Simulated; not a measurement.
# As2Li6, PBE: a self-consistent calculation at fixed positions

Program: an electronic-structure code (development build), plane waves with its own PAW datasets. The cell is strained, with displaced atoms. It was generated, and needn't be a real material.

## Input

Lengths are in Å, energies in eV and positions fractional. Keys for the starting density, mixing and convergence are left out.

```yaml
crystal:
  lattice:
    - [2.204194, 3.814721, 0.013447]
    - [-2.188035, 3.805392, 0.008957]
    - [0.007993, 0.023028, 7.811833]
  atoms:
    - { symbol: As, position: [0.312433, 0.36325, 0.257457] }
    - { symbol: As, position: [0.65442, 0.693247, 0.745501] }
    - { symbol: Li, position: [0.997818, 0.01609, 0.270706] }
    - { symbol: Li, position: [0.039708, 0.986143, 0.737873] }
    - { symbol: Li, position: [0.353195, 0.340119, 0.58291] }
    - { symbol: Li, position: [0.614104, 0.678453, 0.080072] }
    - { symbol: Li, position: [0.331821, 0.367461, 0.914876] }
    - { symbol: Li, position: [0.692695, 0.642051, 0.400743] }
kpoints:
  mp_grid: { grid: [5, 5, 3], shift: [0.5, 0.5, 0.5] }
magnetization:
  spin_polarized: false
scf:
  occupations: { method: fermi_dirac }
  lower_state_search: "off"
hamiltonian:
  pseudopotentials: { kind: paw }
  xc: pbe
basis:
  ecutwfc: 420
```

## Result

- Free energy: -10945.9476 eV per cell, -1368.2434 eV per atom (its zero depends on the PAW datasets)
- Energy extrapolated to zero smearing: -10945.9472 eV per cell
- Valence electrons: 48
- k-points at the start of the run: 38
- Spin: not polarised

Electrons near each atom are the smooth valence density's integral over a sphere (radii in Å: As 1.40, Li 1.40). The spheres may overlap, only waves up to 11 Å⁻¹ are summed, and the values aren't ionic charges.

| Atom | Electrons |
|---|---|
| As 1 | 14.15 |
| As 2 | 14.13 |
| Li 3 | 2.86 |
| Li 4 | 2.89 |
| Li 5 | 2.73 |
| Li 6 | 2.68 |
| Li 7 | 2.66 |
| Li 8 | 2.75 |

Long-wave Fourier components of the smooth valence density, as its integral over the cell times exp(-iG·r), in electrons:

| h k l | d, Å | Re | Im |
|---|---|---|---|
| 0 0 1 | 7.812 | -1.47 | -0.12 |
| 0 0 2 | 3.906 | -23.9 | 0.92 |
| 1 0 0 | 3.812 | -11.6 | -1.83 |
| 1 1 0 | 3.810 | -10.8 | 0.49 |
| 0 1 0 | 3.798 | -12.3 | 2.28 |
| 1 0 1 | 3.432 | -15.9 | -2.26 |
| 1 1 1 | 3.432 | 15.6 | -1.65 |
| 1 0 -1 | 3.420 | 14.8 | 1.83 |
| 0 1 1 | 3.417 | -15.5 | 3.90 |
| 1 1 -1 | 3.417 | -14.7 | 0.77 |
| 0 1 -1 | 3.414 | 15.7 | -2.68 |
| 1 1 2 | 2.735 | 3.80 | -0.32 |
| 1 0 2 | 2.735 | 4.33 | 1.89 |
| 0 1 2 | 2.725 | 5.23 | -2.62 |

This state isn't known to be the ground state.
